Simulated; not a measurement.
# Cl2, PBE: a self-consistent calculation at fixed positions

Program: an electronic-structure code (development build), plane waves with its own PAW datasets. The system is an isolated atom, molecule or cluster in a periodic box.

## Input

Lengths are in Å, energies in eV and positions fractional. Keys for the starting density, mixing and convergence are left out.

```yaml
crystal:
  lattice:
    - [10.455464, 0.0, 0.0]
    - [0.0, 10.089482, 0.0]
    - [0.0, 0.0, 6.729805]
  atoms:
    - { symbol: Cl, position: [0.184395, 0.587917, 0.295614] }
    - { symbol: Cl, position: [0.969241, 0.640314, 0.282226] }
kpoints:
  mp_grid: { grid: [1, 1, 1], shift: [0.0, 0.0, 0.0] }
magnetization:
  spin_polarized: false
scf:
  occupations: { method: fermi_dirac }
  lower_state_search: "off"
hamiltonian:
  pseudopotentials: { kind: paw }
  xc: pbe
basis:
  ecutwfc: 420
```

## Result

- Free energy: -2158.3070 eV per cell, -1079.1535 eV per atom (its zero depends on the PAW datasets)
- Energy extrapolated to zero smearing: -2158.3055 eV per cell
- Valence electrons: 14
- k-points at the start of the run: 1
- Spin: not polarised

Electrons near each atom are the smooth valence density's integral over a sphere (radii in Å: Cl 1.28). The spheres may overlap, only waves up to 11 Å⁻¹ are summed, and the values aren't ionic charges.

| Atom | Electrons |
|---|---|
| Cl 1 | 5.94 |
| Cl 2 | 5.94 |

Long-wave Fourier components of the smooth valence density, as its integral over the cell times exp(-iG·r), in electrons:

| h k l | d, Å | Re | Im |
|---|---|---|---|
| 1 0 0 | 10.456 | 9.17 | -4.80 |
| 0 1 0 | 10.089 | -9.72 | 8.47 |
| 1 1 0 | 7.260 | -3.90 | 10.0 |
| 1 -1 0 | 7.260 | -8.09 | -1.93 |
| 0 0 1 | 6.730 | -2.90 | -11.6 |
| 1 0 1 | 5.659 | -5.71 | -6.42 |
| 1 0 -1 | 5.659 | 2.16 | 8.90 |
| 0 1 1 | 5.599 | 9.12 | 6.36 |
| 0 1 -1 | 5.599 | -5.00 | -9.78 |
| 2 0 0 | 5.228 | 1.41 | -2.04 |
| 0 2 0 | 5.045 | 1.38 | -10.0 |
| 1 1 1 | 4.936 | 8.95 | 1.14 |
| 1 1 -1 | 4.936 | -7.70 | -5.45 |
| 1 -1 1 | 4.936 | 0.07 | 6.82 |

This state isn't known to be the ground state.
